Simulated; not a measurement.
# Pb4W2O10, r2SCAN: a self-consistent calculation at fixed positions

Program: an electronic-structure code (development build), plane waves with its own PAW datasets. The cell is a known structure type with other elements put in, at an estimated volume. It was generated, and needn't be a real material.

## Input

Lengths are in Å, energies in eV and positions fractional. Keys for the starting density, mixing and convergence are left out.

```yaml
crystal:
  lattice:
    - [0.0, 5.764042, 0.0]
    - [7.085043, -2.882021, 0.0]
    - [2.98848, 0.0, -6.659605]
  atoms:
    - { symbol: Pb, position: [0.13713, 0.27426, 0.88553] }
    - { symbol: Pb, position: [0.86287, 0.72574, 0.11447] }
    - { symbol: Pb, position: [0.5135, 0.027, 0.74372] }
    - { symbol: Pb, position: [0.4865, 0.973, 0.25628] }
    - { symbol: W, position: [0.83103, 0.66206, 0.65939] }
    - { symbol: W, position: [0.16897, 0.33794, 0.34061] }
    - { symbol: O, position: [0.0859, 0.1718, 0.6001] }
    - { symbol: O, position: [0.9141, 0.8282, 0.3999] }
    - { symbol: O, position: [0.0953, 0.7056, 0.7818] }
    - { symbol: O, position: [0.3897, 0.2944, 0.2182] }
    - { symbol: O, position: [0.9047, 0.2944, 0.2182] }
    - { symbol: O, position: [0.6103, 0.7056, 0.7818] }
    - { symbol: O, position: [0.7009, 0.4018, 0.6931] }
    - { symbol: O, position: [0.2991, 0.5982, 0.3069] }
    - { symbol: O, position: [0.255, 0.0, 0.0] }
    - { symbol: O, position: [0.745, 0.0, 0.0] }
kpoints:
  mp_grid: { grid: [4, 3, 3], shift: [0.0, 0.5, 0.5] }
magnetization:
  spin_polarized: false
scf:
  occupations: { method: cold, width: 0.0105 }
  lower_state_search: "off"
hamiltonian:
  pseudopotentials: { kind: paw }
  xc: r2scan
basis:
  ecutwfc: 500
```

## Result

- Free energy: -74167.6622 eV per cell, -4635.4789 eV per atom (its zero depends on the PAW datasets)
- Energy extrapolated to zero smearing: -74167.6622 eV per cell
- Valence electrons: 144
- k-points at the start of the run: 19
- Spin: not polarised

Electrons near each atom are the smooth valence density's integral over a sphere (radii in Å: Pb 1.40, W 1.40, O 0.95). The spheres may overlap, only waves up to 11 Å⁻¹ are summed, and the values aren't ionic charges.

| Atom | Electrons |
|---|---|
| Pb 1 | 11.85 |
| Pb 2 | 11.85 |
| Pb 3 | 11.87 |
| Pb 4 | 11.87 |
| W 5 | 14.35 |
| W 6 | 14.35 |
| O 7 | 5.79 |
| O 8 | 5.79 |
| O 9 | 5.79 |
| O 10 | 5.79 |
| O 11 | 5.79 |
| O 12 | 5.79 |
| O 13 | 5.80 |
| O 14 | 5.80 |
| O 15 | 5.69 |
| O 16 | 5.69 |

Long-wave Fourier components of the smooth valence density, as its integral over the cell times exp(-iG·r), in electrons:

| h k l | d, Å | Re | Im |
|---|---|---|---|
| 0 0 1 | 6.660 | 7.02 | 0.00 |
| 0 1 0 | 6.464 | 8.65 | 0.00 |
| 0 1 1 | 6.035 | 5.04 | 0.00 |
| 1 0 0 | 5.264 | 9.30 | 0.00 |
| 1 -1 0 | 5.264 | 9.30 | 0.00 |
| 1 0 1 | 4.512 | -14.2 | 0.00 |
| 1 -1 -1 | 4.512 | -14.2 | 0.00 |
| 0 1 -1 | 3.907 | 16.4 | 0.00 |
| 1 0 -1 | 3.831 | 11.1 | 0.00 |
| 1 -1 1 | 3.831 | 11.1 | 0.00 |
| 0 1 2 | 3.625 | 19.5 | 0.00 |
| 1 1 1 | 3.581 | 9.08 | 0.00 |
| 1 -2 -1 | 3.581 | 9.08 | 0.00 |
| 0 2 1 | 3.530 | 22.1 | 0.00 |

This state isn't known to be the ground state.
